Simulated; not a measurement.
# P2, r2SCAN: a self-consistent calculation at fixed positions

Program: an electronic-structure code (development build), plane waves with its own PAW datasets. The cell matches entry 1534547 of the Crystallography Open Database, at 1.002 times its volume per atom.

## Input

Lengths are in Å, energies in eV and positions fractional. Keys for the starting density, mixing and convergence are left out.

```yaml
crystal:
  lattice:
    - [6.0472448, 0.0, 0.0]
    - [0.0, 6.0472448, 0.0]
    - [0.0, 0.0, 4.38122025]
  atoms:
    - { symbol: P, position: [0.75, 0.25, 0.0] }
    - { symbol: P, position: [0.25, 0.75, 0.0] }
kpoints:
  mp_grid: { grid: [3, 3, 4], shift: [0.5, 0.5, 0.5] }
magnetization:
  spin_polarized: false
scf:
  occupations: { method: fermi_dirac }
  lower_state_search: "off"
hamiltonian:
  pseudopotentials: { kind: paw }
  xc: r2scan
basis:
  ecutwfc: 500
```

## Result

- Free energy: -1509.1715 eV per cell, -754.5857 eV per atom (its zero depends on the PAW datasets)
- Energy extrapolated to zero smearing: -1509.0907 eV per cell
- Valence electrons: 10
- k-points at the start of the run: 6
- Spin: not polarised

Electrons near each atom are the smooth valence density's integral over a sphere (radii in Å: P 1.39). The spheres may overlap, only waves up to 11 Å⁻¹ are summed, and the values aren't ionic charges.

| Atom | Electrons |
|---|---|
| P 1 | 3.58 |
| P 2 | 3.58 |

Long-wave Fourier components of the smooth valence density, as its integral over the cell times exp(-iG·r), in electrons:

| h k l | d, Å | Re | Im |
|---|---|---|---|
| 0 0 1 | 4.381 | 5.73 | 0.00 |
| 1 1 0 | 4.276 | 5.57 | 0.00 |
| 1 -1 0 | 4.276 | -5.57 | 0.00 |
| 1 1 1 | 3.060 | 3.27 | 0.00 |
| 1 1 -1 | 3.060 | 3.27 | 0.00 |
| 1 -1 1 | 3.060 | -3.27 | 0.00 |
| 1 -1 -1 | 3.060 | -3.27 | 0.00 |
| 0 2 0 | 3.024 | -3.18 | 0.00 |
| 2 0 0 | 3.024 | -3.18 | 0.00 |
| 0 2 1 | 2.489 | -1.84 | 0.00 |
| 0 2 -1 | 2.489 | -1.84 | 0.00 |
| 2 0 1 | 2.489 | -1.84 | 0.00 |
| 2 0 -1 | 2.489 | -1.84 | 0.00 |
| 0 0 2 | 2.191 | 1.18 | 0.00 |

This state isn't known to be the ground state.
